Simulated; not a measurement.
# O16Rb2I8, r2SCAN: a self-consistent calculation at fixed positions

Program: an electronic-structure code (development build), plane waves with its own PAW datasets. The cell is disordered. It was generated, and needn't be a real material.

## Input

Lengths are in Å, energies in eV and positions fractional. Keys for the starting density, mixing and convergence are left out.

```yaml
crystal:
  lattice:
    - [7.349096, -0.227351, 1.636424]
    - [-0.110065, 8.989435, 0.883652]
    - [0.857922, -0.022495, 8.530311]
  atoms:
    - { symbol: O, position: [0.007319, 0.687039, 0.850826] }
    - { symbol: O, position: [0.318567, 0.016276, 0.049581] }
    - { symbol: O, position: [0.615158, 0.716965, 0.545906] }
    - { symbol: O, position: [0.157155, 0.490726, 0.553446] }
    - { symbol: O, position: [0.675312, 0.426509, 0.643289] }
    - { symbol: O, position: [0.523217, 0.640973, 0.31481] }
    - { symbol: O, position: [0.317674, 0.705878, 0.631041] }
    - { symbol: O, position: [0.964656, 0.429465, 0.387695] }
    - { symbol: Rb, position: [0.452862, 0.076651, 0.643225] }
    - { symbol: Rb, position: [0.909962, 0.844685, 0.193566] }
    - { symbol: O, position: [0.158655, 0.329767, 0.752165] }
    - { symbol: O, position: [0.899115, 0.45757, 0.746779] }
    - { symbol: O, position: [0.763603, 0.266787, 0.915731] }
    - { symbol: O, position: [0.701343, 0.501547, 0.394632] }
    - { symbol: I, position: [0.360248, 0.502214, 0.868281] }
    - { symbol: I, position: [0.587685, 0.833174, 0.949232] }
    - { symbol: I, position: [0.940323, 0.203744, 0.611145] }
    - { symbol: I, position: [0.713762, 0.5209, 0.047331] }
    - { symbol: O, position: [0.427868, 0.423747, 0.539964] }
    - { symbol: O, position: [0.255889, 0.779123, 0.878656] }
    - { symbol: O, position: [0.70235, 0.622837, 0.751715] }
    - { symbol: O, position: [0.013868, 0.007707, 0.827533] }
    - { symbol: I, position: [0.326435, 0.875624, 0.33248] }
    - { symbol: I, position: [0.305779, 0.354097, 0.231325] }
    - { symbol: I, position: [0.799488, 0.241963, 0.248783] }
    - { symbol: I, position: [0.930662, 0.854127, 0.614961] }
kpoints:
  mp_grid: { grid: [3, 2, 3], shift: [0.5, 0.0, 0.5] }
magnetization:
  spin_polarized: false
scf:
  occupations: { method: fermi_dirac }
  lower_state_search: "off"
hamiltonian:
  pseudopotentials: { kind: paw }
  xc: r2scan
basis:
  ecutwfc: 500
```

## Result

- Free energy: -75801.7365 eV per cell, -2915.4514 eV per atom (its zero depends on the PAW datasets)
- Energy extrapolated to zero smearing: -75801.3077 eV per cell
- Valence electrons: 250
- k-points at the start of the run: 10
- Spin: not polarised

Electrons near each atom are the smooth valence density's integral over a sphere (radii in Å: O 0.95, Rb 1.40, I 1.40). The spheres may overlap, only waves up to 11 Å⁻¹ are summed, and the values aren't ionic charges.

| Atom | Electrons |
|---|---|
| O 1 | 5.24 |
| O 2 | 5.26 |
| O 3 | 5.17 |
| O 4 | 5.13 |
| O 5 | 5.18 |
| O 6 | 5.25 |
| O 7 | 5.15 |
| O 8 | 5.25 |
| Rb 9 | 7.44 |
| Rb 10 | 7.44 |
| O 11 | 5.21 |
| O 12 | 5.17 |
| O 13 | 5.25 |
| O 14 | 5.16 |
| I 15 | 14.63 |
| I 16 | 14.86 |
| I 17 | 14.69 |
| I 18 | 14.73 |
| O 19 | 5.16 |
| O 20 | 5.19 |
| O 21 | 5.26 |
| O 22 | 5.27 |
| I 23 | 14.82 |
| I 24 | 14.83 |
| I 25 | 14.90 |
| I 26 | 14.77 |

Long-wave Fourier components of the smooth valence density, as its integral over the cell times exp(-iG·r), in electrons:

| h k l | d, Å | Re | Im |
|---|---|---|---|
| 0 1 0 | 8.981 | -31.7 | 8.60 |
| 0 0 1 | 8.095 | -5.68 | 19.6 |
| 1 0 0 | 7.142 | -4.30 | 13.4 |
| 1 0 1 | 6.470 | -21.5 | 22.5 |
| 0 1 1 | 6.355 | -17.7 | 6.79 |
| 1 -1 0 | 5.740 | 9.97 | 11.5 |
| 0 1 -1 | 5.721 | 11.3 | 13.9 |
| 1 1 0 | 5.451 | 21.0 | -29.9 |
| 1 1 1 | 5.342 | -19.2 | -1.23 |
| 1 -1 1 | 5.162 | -7.15 | 4.68 |
| 1 0 -1 | 4.671 | -16.4 | -11.4 |
| 0 2 0 | 4.491 | -2.47 | 40.1 |
| 1 -1 -1 | 4.316 | 12.9 | -16.7 |
| 1 0 2 | 4.128 | 2.08 | -6.19 |

This state isn't known to be the ground state.
